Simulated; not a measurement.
# Se4Sb2Tl2, PBE: a self-consistent calculation at fixed positions

Program: an electronic-structure code (development build), plane waves with its own PAW datasets. The cell is strained, with displaced atoms. It was generated, and needn't be a real material.

## Input

Lengths are in Å, energies in eV and positions fractional. Keys for the starting density, mixing and convergence are left out.

```yaml
crystal:
  lattice:
    - [4.246762, -0.047348, -0.02545]
    - [-0.050972, 4.453994, -0.106744]
    - [-0.073063, -0.28465, 12.855495]
  atoms:
    - { symbol: Se, position: [0.002602, 0.517796, 0.267403] }
    - { symbol: Se, position: [0.515266, 0.505794, 0.77161] }
    - { symbol: Se, position: [0.996167, 0.489909, 0.728336] }
    - { symbol: Se, position: [0.504428, 0.495949, 0.225964] }
    - { symbol: Sb, position: [0.019832, 0.998728, 0.002279] }
    - { symbol: Sb, position: [0.502547, 0.004118, 0.504273] }
    - { symbol: Tl, position: [0.513921, 0.488476, 0.996639] }
    - { symbol: Tl, position: [0.996464, 0.527055, 0.502682] }
kpoints:
  mp_grid: { grid: [4, 4, 2], shift: [0.0, 0.0, 0.5] }
magnetization:
  spin_polarized: false
scf:
  occupations: { method: fermi_dirac }
  lower_state_search: "off"
hamiltonian:
  pseudopotentials: { kind: paw }
  xc: pbe
basis:
  ecutwfc: 420
```

## Result

- Free energy: -57728.8293 eV per cell, -7216.1037 eV per atom (its zero depends on the PAW datasets)
- Energy extrapolated to zero smearing: -57728.6875 eV per cell
- Valence electrons: 120
- k-points at the start of the run: 16
- Spin: not polarised

Electrons near each atom are the smooth valence density's integral over a sphere (radii in Å: Se 1.40, Sb 1.40, Tl 1.40). The spheres may overlap, only waves up to 11 Å⁻¹ are summed, and the values aren't ionic charges.

| Atom | Electrons |
|---|---|
| Se 1 | 15.32 |
| Se 2 | 15.35 |
| Se 3 | 15.35 |
| Se 4 | 15.33 |
| Sb 5 | 12.94 |
| Sb 6 | 12.95 |
| Tl 7 | 11.27 |
| Tl 8 | 11.27 |

Long-wave Fourier components of the smooth valence density, as its integral over the cell times exp(-iG·r), in electrons:

| h k l | d, Å | Re | Im |
|---|---|---|---|
| 0 0 1 | 12.844 | 0.64 | 0.64 |
| 0 0 2 | 6.422 | -7.76 | -2.15 |
| 0 1 0 | 4.450 | -48.2 | 1.48 |
| 0 0 3 | 4.281 | -1.46 | 1.59 |
| 0 1 -1 | 4.266 | -2.09 | -1.63 |
| 1 0 0 | 4.246 | 0.00 | 1.49 |
| 0 1 1 | 4.146 | 0.80 | -2.07 |
| 1 0 -1 | 4.046 | -1.53 | -0.24 |
| 1 0 1 | 4.016 | -4.31 | -1.24 |
| 0 1 -2 | 3.739 | 51.6 | -0.16 |
| 0 1 2 | 3.581 | 49.3 | -0.02 |
| 1 0 -2 | 3.562 | -0.21 | -1.09 |
| 1 0 2 | 3.522 | -0.48 | -2.31 |
| 0 0 4 | 3.211 | 72.2 | 0.23 |

This state isn't known to be the ground state.
